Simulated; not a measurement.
# Y2Se6Ag2Ba2, a composed functional: a self-consistent calculation at fixed positions

Program: an electronic-structure code (development build), plane waves with its own PAW datasets. The cell is strained, with displaced atoms. It was generated, and needn't be a real material.

## Input

Lengths are in Å, energies in eV and positions fractional. Keys for the starting density, mixing and convergence are left out.

```yaml
crystal:
  lattice:
    - [4.273986, -0.022317, -0.076649]
    - [2.173926, -6.934537, -0.044092]
    - [0.192319, -0.008744, -10.974363]
  atoms:
    - { symbol: "Y", position: [0.99014, 0.003348, 0.997859] }
    - { symbol: "Y", position: [0.006769, 0.996025, 0.502198] }
    - { symbol: Se, position: [0.642617, 0.727389, 0.950733] }
    - { symbol: Se, position: [0.368371, 0.271851, 0.456066] }
    - { symbol: Se, position: [0.347029, 0.279601, 0.045146] }
    - { symbol: Se, position: [0.660394, 0.719362, 0.557687] }
    - { symbol: Ag, position: [0.533868, 0.930318, 0.751555] }
    - { symbol: Ag, position: [0.47164, 0.064781, 0.251348] }
    - { symbol: Se, position: [0.07815, 0.845912, 0.257488] }
    - { symbol: Se, position: [0.933078, 0.155678, 0.752068] }
    - { symbol: Ba, position: [0.248171, 0.501042, 0.740251] }
    - { symbol: Ba, position: [0.762136, 0.488089, 0.250568] }
kpoints:
  mp_grid: { grid: [5, 3, 2], shift: [0.5, 0.5, 0.5] }
magnetization:
  spin_polarized: false
scf:
  occupations: { method: fermi_dirac, width: 0.0508 }
  lower_state_search: "off"
hamiltonian:
  pseudopotentials: { kind: paw }
  xc: { exchange: pbe, correlation: pbe }
basis:
  ecutwfc: 420
```

## Result

- Free energy: -67610.6489 eV per cell, -5634.2207 eV per atom (its zero depends on the PAW datasets)
- Energy extrapolated to zero smearing: -67610.6489 eV per cell
- Valence electrons: 176
- k-points at the start of the run: 15
- Spin: not polarised

Electrons near each atom are the smooth valence density's integral over a sphere (radii in Å: Y 1.40, Se 1.40, Ag 1.40, Ba 1.40). The spheres may overlap, only waves up to 11 Å⁻¹ are summed, and the values aren't ionic charges.

| Atom | Electrons |
|---|---|
| Y 1 | 8.74 |
| Y 2 | 8.75 |
| Se 3 | 15.08 |
| Se 4 | 15.07 |
| Se 5 | 15.05 |
| Se 6 | 15.11 |
| Ag 7 | 18.19 |
| Ag 8 | 18.14 |
| Se 9 | 15.14 |
| Se 10 | 15.15 |
| Ba 11 | 7.36 |
| Ba 12 | 7.34 |

Long-wave Fourier components of the smooth valence density, as its integral over the cell times exp(-iG·r), in electrons:

| h k l | d, Å | Re | Im |
|---|---|---|---|
| 0 0 1 | 10.969 | -0.84 | 1.95 |
| 0 1 0 | 6.923 | 41.5 | -0.12 |
| 0 1 1 | 5.858 | -7.68 | -0.91 |
| 0 1 -1 | 5.851 | 8.03 | -0.05 |
| 0 0 2 | 5.485 | -12.2 | 0.15 |
| 0 1 2 | 4.302 | -24.1 | 1.39 |
| 0 1 -2 | 4.296 | -24.4 | -4.63 |
| 1 1 0 | 4.094 | -28.7 | 0.26 |
| 1 0 0 | 4.070 | -23.2 | 0.72 |
| 1 1 1 | 3.880 | 19.4 | -3.27 |
| 1 0 1 | 3.858 | -19.4 | -0.27 |
| 1 1 -1 | 3.793 | -20.9 | -0.15 |
| 1 0 -1 | 3.775 | 18.7 | -0.16 |
| 0 0 3 | 3.656 | 3.55 | 2.89 |

This state isn't known to be the ground state.
